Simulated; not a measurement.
# Pr2Fe4, PBE +U: a self-consistent calculation at fixed positions

Program: an electronic-structure code (development build), plane waves with its own PAW datasets. The cell matches entry 1523021 of the Crystallography Open Database, at 1.032 times its volume per atom.

## Input

Lengths are in Å, energies in eV and positions fractional. Keys for the starting density, mixing and convergence are left out.

```yaml
crystal:
  lattice:
    - [0.0, 3.89611418, 3.89611418]
    - [3.89611418, 0.0, 3.89611418]
    - [3.89611418, 3.89611418, 0.0]
  atoms:
    - { symbol: Pr, position: [0.0, 0.0, 0.0] }
    - { symbol: Pr, position: [0.25, 0.25, 0.25] }
    - { symbol: Fe, position: [0.625, 0.625, 0.625] }
    - { symbol: Fe, position: [0.125, 0.625, 0.625] }
    - { symbol: Fe, position: [0.625, 0.625, 0.125] }
    - { symbol: Fe, position: [0.625, 0.125, 0.625] }
kpoints:
  mp_grid: { grid: [4, 4, 4], shift: [0.0, 0.0, 0.0] }
magnetization:
  spin_polarized: true
scf:
  occupations: { method: fermi_dirac }
hamiltonian:
  pseudopotentials: { kind: paw }
  xc: pbe
  hubbard:
    projectors: atomic
    sites:
      - { species: Fe, l: d, u_eff: 5.75 }
      - { species: Pr, l: f, u_eff: 6.22 }
basis:
  ecutwfc: 420
```

## Result

- Free energy: -31778.6330 eV per cell, -5296.4388 eV per atom (its zero depends on the PAW datasets)
- Energy extrapolated to zero smearing: -31778.5484 eV per cell
- Valence electrons: 90
- k-points at the start of the run: 36 (the crystal's symmetry wasn't imposed)
- Spin: collinear
- Total spin moment of the cell: about 5.5 μB

Electrons near each atom are the smooth valence density's integral over a sphere (radii in Å: Pr 1.40, Fe 1.40). The spheres may overlap, only waves up to 11 Å⁻¹ are summed, and the values aren't ionic charges. The spin moments are the program's own, from other spheres that don't overlap.

| Atom | Electrons | Spin moment, μB |
|---|---|---|
| Pr 1 | 10.48 | 2.24 |
| Pr 2 | 10.48 | 2.24 |
| Fe 3 | 15.36 | 2.94 |
| Fe 4 | 15.38 | -2.77 |
| Fe 5 | 15.38 | -2.81 |
| Fe 6 | 15.36 | 2.94 |

Long-wave Fourier components of the smooth valence density, as its integral over the cell times exp(-iG·r), in electrons:

| h k l | d, Å | Re | Im |
|---|---|---|---|
| 0 0 1 | 4.499 | -10.6 | 10.6 |
| 0 1 0 | 4.499 | -10.7 | 10.7 |
| 1 0 0 | 4.499 | -10.6 | 10.6 |
| 1 1 1 | 4.499 | -10.7 | -10.7 |
| 1 0 1 | 3.896 | 0.00 | 0.04 |
| 0 1 -1 | 2.755 | 9.71 | 0.00 |
| 1 0 -1 | 2.755 | 9.69 | 0.00 |
| 1 1 2 | 2.755 | 9.69 | 0.00 |
| 1 2 1 | 2.755 | 9.70 | 0.00 |
| 1 -1 0 | 2.755 | 9.71 | 0.00 |
| 2 1 1 | 2.755 | 9.70 | 0.00 |
| 0 1 2 | 2.349 | 17.3 | 17.3 |
| 0 2 1 | 2.349 | 17.3 | 17.3 |
| 1 0 2 | 2.349 | 17.4 | 17.4 |

A later search on this cell and these settings reached a state 5.6 meV per atom lower, so the state above isn't the ground state. An open f shell has many self-consistent states, and a run often ends in a higher one.
